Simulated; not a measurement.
# Dy4In2, PBE: a self-consistent calculation at fixed positions

Program: an electronic-structure code (development build), plane waves with its own PAW datasets. The cell is a known structure type with other elements put in, then strained and with its atoms displaced. It was generated, and needn't be a real material.

## Input

Lengths are in Å, energies in eV and positions fractional. Keys for the starting density, mixing and convergence are left out.

```yaml
crystal:
  lattice:
    - [2.661218, 4.601914, 0.002706]
    - [-2.665515, 4.604395, 0.005506]
    - [-0.003494, 0.005916, 6.657062]
  atoms:
    - { symbol: Dy, position: [0.346913, 0.360537, 0.731906] }
    - { symbol: Dy, position: [0.685701, 0.677557, 0.246241] }
    - { symbol: In, position: [0.355043, 0.328104, 0.24074] }
    - { symbol: In, position: [0.667104, 0.662546, 0.761425] }
    - { symbol: Dy, position: [0.988863, 0.008917, 0.00647] }
    - { symbol: Dy, position: [0.014071, 0.995965, 0.512369] }
kpoints:
  mp_grid: { grid: [4, 4, 3], shift: [0.5, 0.0, 0.5] }
magnetization:
  spin_polarized: false
scf:
  occupations: { method: fermi_dirac }
  lower_state_search: "off"
hamiltonian:
  pseudopotentials: { kind: paw }
  xc: pbe
basis:
  ecutwfc: 420
```

## Result

- Free energy: -53605.3892 eV per cell, -8934.2315 eV per atom (its zero depends on the PAW datasets)
- Energy extrapolated to zero smearing: -53603.9060 eV per cell
- Valence electrons: 106
- k-points at the start of the run: 24
- Spin: not polarised

Electrons near each atom are the smooth valence density's integral over a sphere (radii in Å: Dy 1.40, In 1.40). The spheres may overlap, only waves up to 11 Å⁻¹ are summed, and the values aren't ionic charges.

| Atom | Electrons |
|---|---|
| Dy 1 | 17.96 |
| Dy 2 | 17.95 |
| In 3 | 11.60 |
| In 4 | 11.61 |
| Dy 5 | 17.92 |
| Dy 6 | 17.92 |

Long-wave Fourier components of the smooth valence density, as its integral over the cell times exp(-iG·r), in electrons:

| h k l | d, Å | Re | Im |
|---|---|---|---|
| 0 0 1 | 6.657 | -0.07 | 0.55 |
| 0 1 0 | 4.612 | 4.58 | 1.30 |
| 1 0 0 | 4.609 | 5.15 | 2.09 |
| 1 1 0 | 4.603 | 8.28 | 2.91 |
| 0 1 1 | 3.795 | 8.77 | -2.33 |
| 1 1 1 | 3.789 | -8.96 | 4.80 |
| 1 0 -1 | 3.789 | -10.2 | 5.11 |
| 1 0 1 | 3.789 | 10.6 | 3.16 |
| 0 1 -1 | 3.788 | -8.09 | 3.28 |
| 1 1 -1 | 3.783 | 8.44 | -6.44 |
| 0 0 2 | 3.329 | -16.3 | -6.66 |
| 0 1 2 | 2.701 | 39.3 | -2.86 |
| 1 1 2 | 2.700 | 43.4 | -4.84 |
| 1 0 -2 | 2.698 | 44.9 | -1.10 |

This state isn't known to be the ground state.
